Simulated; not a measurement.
# N6AsAg, PBE: a self-consistent calculation at fixed positions

Program: an electronic-structure code (development build), plane waves with its own PAW datasets. The cell is a known structure type with other elements put in, at an estimated volume. It was generated, and needn't be a real material.

## Input

Lengths are in Å, energies in eV and positions fractional. Keys for the starting density, mixing and convergence are left out.

```yaml
crystal:
  lattice:
    - [3.336596, 1.926385, 2.189001]
    - [-3.336596, 1.926385, 2.189001]
    - [0.0, -3.85277, 2.189001]
  atoms:
    - { symbol: "N", position: [0.269, 0.269, 0.918] }
    - { symbol: "N", position: [0.918, 0.269, 0.269] }
    - { symbol: "N", position: [0.269, 0.918, 0.269] }
    - { symbol: "N", position: [0.731, 0.731, 0.082] }
    - { symbol: "N", position: [0.082, 0.731, 0.731] }
    - { symbol: "N", position: [0.731, 0.082, 0.731] }
    - { symbol: As, position: [0.0, 0.0, 0.0] }
    - { symbol: Ag, position: [0.5, 0.5, 0.5] }
kpoints:
  mp_grid: { grid: [4, 4, 4], shift: [0.5, 0.5, 0.5] }
magnetization:
  spin_polarized: false
scf:
  occupations: { method: methfessel_paxton, width: 0.0383 }
  lower_state_search: "off"
hamiltonian:
  pseudopotentials: { kind: paw }
  xc: pbe
basis:
  ecutwfc: 420
```

## Result

- Free energy: -14723.6948 eV per cell, -1840.4619 eV per atom (its zero depends on the PAW datasets)
- Energy extrapolated to zero smearing: -14723.6943 eV per cell
- Valence electrons: 64
- k-points at the start of the run: 10
- Spin: not polarised

Electrons near each atom are the smooth valence density's integral over a sphere (radii in Å: N 1.02, As 1.40, Ag 1.40). The spheres may overlap, only waves up to 11 Å⁻¹ are summed, and the values aren't ionic charges.

| Atom | Electrons |
|---|---|
| N 1 | 4.66 |
| N 2 | 4.66 |
| N 3 | 4.66 |
| N 4 | 4.66 |
| N 5 | 4.66 |
| N 6 | 4.66 |
| As 7 | 18.69 |
| Ag 8 | 17.75 |

Long-wave Fourier components of the smooth valence density, as the integral over the cell of the density times exp(-iG·r), in electrons:

| h k l | d, Å | Re | Im |
|---|---|---|---|
| 1 0 0 | 4.338 | 1.78 | 0.00 |
| 0 1 0 | 4.338 | 1.78 | 0.00 |
| 0 0 1 | 4.338 | 1.78 | 0.00 |
| 0 1 -1 | 3.337 | 22.7 | 0.00 |
| 1 0 -1 | 3.337 | 22.7 | 0.00 |
| 1 -1 0 | 3.337 | 22.7 | 0.00 |
| 1 1 0 | 2.855 | 20.4 | 0.00 |
| 0 1 1 | 2.855 | 20.4 | 0.00 |
| 1 0 1 | 2.855 | 20.4 | 0.00 |
| 1 1 -1 | 2.645 | 3.72 | 0.00 |
| 1 -1 1 | 2.645 | 3.72 | 0.00 |
| 1 -1 -1 | 2.645 | 3.72 | 0.00 |
| 1 1 1 | 2.189 | -14.6 | 0.00 |
| 2 0 0 | 2.169 | 10.7 | 0.00 |

This state isn't known to be the ground state.
